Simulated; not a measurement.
# Si16C15Be, PBE: a self-consistent calculation at fixed positions

Program: an electronic-structure code (development build), plane waves with its own PAW datasets. The cell is a crystal's, with a point defect. It was generated, and needn't be a real material.

## Input

Lengths are in Å, energies in eV and positions fractional. Keys for the starting density, mixing and convergence are left out.

```yaml
crystal:
  lattice:
    - [6.14641917, 0.0, 0.0]
    - [-3.07320959, 5.32295515, 0.0]
    - [0.0, 0.0, 9.92646696]
  atoms:
    - { symbol: Si, position: [0.166666667, 0.833333333, 0.0] }
    - { symbol: Si, position: [0.166666667, 0.833333333, 0.5] }
    - { symbol: Si, position: [0.172418844, 0.336209422, 0.00104402] }
    - { symbol: Si, position: [0.166666667, 0.333333333, 0.5] }
    - { symbol: Si, position: [0.663790578, 0.827581156, 0.00104402] }
    - { symbol: Si, position: [0.666666667, 0.833333333, 0.5] }
    - { symbol: Si, position: [0.663790578, 0.336209422, 0.00104402] }
    - { symbol: Si, position: [0.666666667, 0.333333333, 0.5] }
    - { symbol: Si, position: [0.333333333, 0.666666667, 0.25] }
    - { symbol: Si, position: [0.333333333, 0.666666667, 0.75] }
    - { symbol: Si, position: [0.333333333, 0.166666667, 0.25] }
    - { symbol: Si, position: [0.333333333, 0.166666667, 0.75] }
    - { symbol: Si, position: [0.833333333, 0.666666667, 0.25] }
    - { symbol: Si, position: [0.833333333, 0.666666667, 0.75] }
    - { symbol: Si, position: [0.833333333, 0.166666667, 0.25] }
    - { symbol: Si, position: [0.833333333, 0.166666667, 0.746743566] }
    - { symbol: C, position: [0.166666667, 0.833333333, 0.1895] }
    - { symbol: C, position: [0.166666667, 0.833333333, 0.6895] }
    - { symbol: C, position: [0.166666667, 0.333333333, 0.1895] }
    - { symbol: C, position: [0.166666667, 0.333333333, 0.6895] }
    - { symbol: C, position: [0.666666667, 0.833333333, 0.1895] }
    - { symbol: C, position: [0.666666667, 0.833333333, 0.6895] }
    - { symbol: C, position: [0.666666667, 0.333333333, 0.1895] }
    - { symbol: C, position: [0.666666667, 0.333333333, 0.6895] }
    - { symbol: C, position: [0.333333333, 0.666666667, 0.4395] }
    - { symbol: C, position: [0.333333333, 0.666666667, 0.9395] }
    - { symbol: C, position: [0.333333333, 0.166666667, 0.4395] }
    - { symbol: C, position: [0.333333333, 0.166666667, 0.9395] }
    - { symbol: C, position: [0.833333333, 0.666666667, 0.4395] }
    - { symbol: C, position: [0.833333333, 0.666666667, 0.9395] }
    - { symbol: C, position: [0.833333333, 0.166666667, 0.4395] }
    - { symbol: Be, position: [0.833333333, 0.166666667, 0.9395], spin: 2.0 }
kpoints:
  mp_grid: { grid: [4, 4, 2], shift: [0.0, 0.0, 0.5] }
magnetization:
  spin_polarized: true
scf:
  occupations: { method: gaussian, width: 0.0306 }
hamiltonian:
  pseudopotentials: { kind: paw }
  xc: pbe
basis:
  ecutwfc: 420
```

## Result

- Free energy: -14029.9019 eV per cell, -438.4344 eV per atom (its zero depends on the PAW datasets)
- Energy extrapolated to zero smearing: -14029.8995 eV per cell
- Valence electrons: 126
- k-points at the start of the run: 5
- Spin: collinear
- Total spin moment of the cell: about 0.7 μB

Electrons near each atom are the smooth valence density's integral over a sphere (radii in Å: Si 1.40, C 1.06, Be 1.31). The spheres may overlap, only waves up to 11 Å⁻¹ are summed, and the values aren't ionic charges. The spin moments are the program's own, from other spheres that don't overlap.

| Atom | Electrons | Spin moment, μB |
|---|---|---|
| Si 1 | 4.59 | 0.00 |
| Si 2 | 4.61 | 0.00 |
| Si 3 | 4.52 | 0.01 |
| Si 4 | 4.60 | 0.00 |
| Si 5 | 4.52 | 0.01 |
| Si 6 | 4.60 | 0.00 |
| Si 7 | 4.52 | 0.01 |
| Si 8 | 4.60 | 0.00 |
| Si 9 | 4.60 | 0.00 |
| Si 10 | 4.60 | 0.00 |
| Si 11 | 4.60 | 0.00 |
| Si 12 | 4.60 | 0.00 |
| Si 13 | 4.60 | 0.00 |
| Si 14 | 4.60 | 0.00 |
| Si 15 | 4.59 | 0.00 |
| Si 16 | 4.54 | 0.04 |
| C 17 | 4.30 | 0.00 |
| C 18 | 4.30 | 0.00 |
| C 19 | 4.29 | 0.02 |
| C 20 | 4.29 | 0.02 |
| C 21 | 4.29 | 0.02 |
| C 22 | 4.29 | 0.02 |
| C 23 | 4.29 | 0.02 |
| C 24 | 4.29 | 0.02 |
| C 25 | 4.30 | 0.01 |
| C 26 | 4.29 | 0.00 |
| C 27 | 4.30 | 0.01 |
| C 28 | 4.29 | 0.00 |
| C 29 | 4.30 | 0.01 |
| C 30 | 4.29 | 0.00 |
| C 31 | 4.30 | 0.00 |
| Be 32 | 3.43 | 0.08 |

Long-wave Fourier components of the smooth valence density, as its integral over the cell times exp(-iG·r), in electrons:

| h k l | d, Å | Re | Im |
|---|---|---|---|
| 0 0 1 | 9.927 | -1.87 | -0.78 |
| 0 1 0 | 5.323 | -1.09 | 1.67 |
| 1 0 0 | 5.323 | -1.09 | -1.67 |
| 1 -1 0 | 5.323 | 1.09 | -1.67 |
| 0 0 2 | 4.963 | -1.32 | -1.46 |
| 0 1 1 | 4.691 | -1.58 | 1.25 |
| 0 1 -1 | 4.691 | -0.43 | 1.89 |
| 1 0 1 | 4.691 | -0.43 | -1.89 |
| 1 0 -1 | 4.691 | -1.58 | -1.25 |
| 1 -1 1 | 4.691 | 1.58 | -1.25 |
| 1 -1 -1 | 4.691 | 0.43 | -1.89 |
| 0 1 2 | 3.630 | -1.83 | 0.54 |
| 0 1 -2 | 3.630 | 0.37 | 1.76 |
| 1 0 2 | 3.630 | 0.37 | -1.76 |

This state isn't known to be the ground state.
